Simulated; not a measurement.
# La4Sb4Au4, r2SCAN: a self-consistent calculation at fixed positions

Program: an electronic-structure code (development build), plane waves with its own PAW datasets. The cell is strained, with displaced atoms. It was generated, and needn't be a real material.

## Input

Lengths are in Å, energies in eV and positions fractional. Keys for the starting density, mixing and convergence are left out.

```yaml
crystal:
  lattice:
    - [2.26925, 3.965193, 0.000649]
    - [-2.271293, 3.966366, 0.001363]
    - [-0.002591, 0.004214, 16.534091]
  atoms:
    - { symbol: La, position: [0.994637, 0.014528, 0.003246] }
    - { symbol: La, position: [0.979351, 0.972509, 0.503046] }
    - { symbol: Sb, position: [0.254247, 0.409522, 0.108668] }
    - { symbol: Sb, position: [0.661017, 0.728595, 0.619051] }
    - { symbol: Sb, position: [0.304594, 0.345311, 0.392933] }
    - { symbol: Sb, position: [0.695072, 0.663074, 0.892603] }
    - { symbol: Au, position: [0.343945, 0.303011, 0.665946] }
    - { symbol: Au, position: [0.71091, 0.658133, 0.156077] }
    - { symbol: Au, position: [0.358811, 0.318463, 0.835686] }
    - { symbol: Au, position: [0.647965, 0.76446, 0.352903] }
    - { symbol: La, position: [0.942684, 0.055743, 0.267155] }
    - { symbol: La, position: [0.978744, 0.063924, 0.759436] }
kpoints:
  mp_grid: { grid: [5, 5, 1], shift: [0.5, 0.5, 0.5] }
magnetization:
  spin_polarized: false
scf:
  occupations: { method: fermi_dirac }
  lower_state_search: "off"
hamiltonian:
  pseudopotentials: { kind: paw }
  xc: r2scan
basis:
  ecutwfc: 500
```

## Result

- Free energy: -103718.1491 eV per cell, -8643.1791 eV per atom (its zero depends on the PAW datasets)
- Energy extrapolated to zero smearing: -103718.1268 eV per cell
- Valence electrons: 180
- k-points at the start of the run: 13
- Spin: not polarised

Electrons near each atom are the smooth valence density's integral over a sphere (radii in Å: La 1.40, Sb 1.40, Au 1.40). The spheres may overlap, only waves up to 11 Å⁻¹ are summed, and the values aren't ionic charges.

| Atom | Electrons |
|---|---|
| La 1 | 8.25 |
| La 2 | 8.24 |
| Sb 3 | 13.53 |
| Sb 4 | 13.44 |
| Sb 5 | 13.50 |
| Sb 6 | 13.33 |
| Au 7 | 18.16 |
| Au 8 | 18.15 |
| Au 9 | 18.12 |
| Au 10 | 18.22 |
| La 11 | 8.29 |
| La 12 | 8.37 |

Long-wave Fourier components of the smooth valence density, as its integral over the cell times exp(-iG·r), in electrons:

| h k l | d, Å | Re | Im |
|---|---|---|---|
| 0 0 1 | 16.534 | -0.59 | 2.53 |
| 0 0 2 | 8.267 | -18.6 | 2.83 |
| 0 0 3 | 5.511 | 2.31 | -9.86 |
| 0 0 4 | 4.133 | -55.4 | 1.31 |
| 1 1 0 | 3.966 | -41.1 | 8.91 |
| 0 1 0 | 3.941 | -17.1 | 1.15 |
| 1 0 0 | 3.940 | -19.5 | 4.54 |
| 1 1 1 | 3.857 | -8.11 | -1.48 |
| 1 1 -1 | 3.856 | 16.9 | -6.09 |
| 0 1 1 | 3.834 | 10.2 | -0.09 |
| 0 1 -1 | 3.833 | -33.2 | -2.63 |
| 1 0 -1 | 3.832 | -9.30 | 9.34 |
| 1 0 1 | 3.832 | 21.9 | -6.98 |
| 1 1 2 | 3.576 | 7.27 | 0.17 |

This state isn't known to be the ground state.
